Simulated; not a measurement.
# O8Ag6As2, r2SCAN: a self-consistent calculation at fixed positions

Program: an electronic-structure code (development build), plane waves with its own PAW datasets. The cell is strained, with displaced atoms. It was generated, and needn't be a real material.

## Input

Lengths are in Å, energies in eV and positions fractional. Keys for the starting density, mixing and convergence are left out.

```yaml
crystal:
  lattice:
    - [6.383379, 0.084227, -0.124268]
    - [0.084227, 6.268132, 0.136809]
    - [-0.124268, 0.136809, 5.886958]
  atoms:
    - { symbol: O, position: [0.356238, 0.337201, 0.376678] }
    - { symbol: O, position: [0.84867, 0.164387, 0.159042] }
    - { symbol: O, position: [0.640064, 0.67273, 0.34254] }
    - { symbol: O, position: [0.149911, 0.853473, 0.160306] }
    - { symbol: O, position: [0.326281, 0.644374, 0.638478] }
    - { symbol: O, position: [0.857109, 0.838929, 0.844075] }
    - { symbol: O, position: [0.654437, 0.341714, 0.656214] }
    - { symbol: O, position: [0.173046, 0.161001, 0.869679] }
    - { symbol: Ag, position: [0.518246, 0.225748, 0.026634] }
    - { symbol: Ag, position: [0.745631, 0.991068, 0.50259] }
    - { symbol: Ag, position: [0.509738, 0.75304, 0.969217] }
    - { symbol: Ag, position: [0.233311, 0.015231, 0.493138] }
    - { symbol: Ag, position: [0.003266, 0.507025, 0.242804] }
    - { symbol: Ag, position: [0.981404, 0.493347, 0.741056] }
    - { symbol: As, position: [0.004002, 0.004096, 0.97396] }
    - { symbol: As, position: [0.482159, 0.497931, 0.489739] }
kpoints:
  mp_grid: { grid: [3, 3, 3], shift: [0.5, 0.5, 0.0] }
magnetization:
  spin_polarized: false
scf:
  occupations: { method: fermi_dirac }
  lower_state_search: "off"
hamiltonian:
  pseudopotentials: { kind: paw }
  xc: r2scan
basis:
  ecutwfc: 500
```

## Result

- Free energy: -59889.9315 eV per cell, -3743.1207 eV per atom (its zero depends on the PAW datasets)
- Energy extrapolated to zero smearing: -59889.9271 eV per cell
- Valence electrons: 192
- k-points at the start of the run: 14
- Spin: not polarised

Electrons near each atom are the smooth valence density's integral over a sphere (radii in Å: O 0.95, Ag 1.40, As 1.40). The spheres may overlap, only waves up to 11 Å⁻¹ are summed, and the values aren't ionic charges.

| Atom | Electrons |
|---|---|
| O 1 | 6.12 |
| O 2 | 5.67 |
| O 3 | 5.72 |
| O 4 | 5.81 |
| O 5 | 5.82 |
| O 6 | 5.86 |
| O 7 | 5.76 |
| O 8 | 5.85 |
| Ag 9 | 17.90 |
| Ag 10 | 17.92 |
| Ag 11 | 17.86 |
| Ag 12 | 17.90 |
| Ag 13 | 17.82 |
| Ag 14 | 17.87 |
| As 15 | 17.26 |
| As 16 | 17.88 |

Long-wave Fourier components of the smooth valence density, as the integral over the cell of the density times exp(-iG·r), in electrons:

| h k l | d, Å | Re | Im |
|---|---|---|---|
| 1 0 0 | 6.378 | 1.26 | 1.94 |
| 0 1 0 | 6.261 | 3.00 | -1.42 |
| 0 0 1 | 5.879 | -1.75 | 0.83 |
| 1 1 0 | 4.532 | 2.72 | 0.44 |
| 1 0 -1 | 4.415 | 8.59 | 1.85 |
| 1 -1 0 | 4.407 | 5.88 | -0.41 |
| 0 1 1 | 4.387 | 5.53 | 0.67 |
| 1 0 1 | 4.236 | 3.53 | 5.96 |
| 0 1 -1 | 4.191 | 12.6 | -0.05 |
| 1 -1 -1 | 3.634 | -2.11 | -3.67 |
| 1 1 1 | 3.596 | 3.56 | -3.47 |
| 1 1 -1 | 3.583 | -6.42 | -3.87 |
| 1 -1 1 | 3.427 | -9.28 | -0.45 |
| 2 0 0 | 3.189 | 33.0 | -3.76 |

This state isn't known to be the ground state.
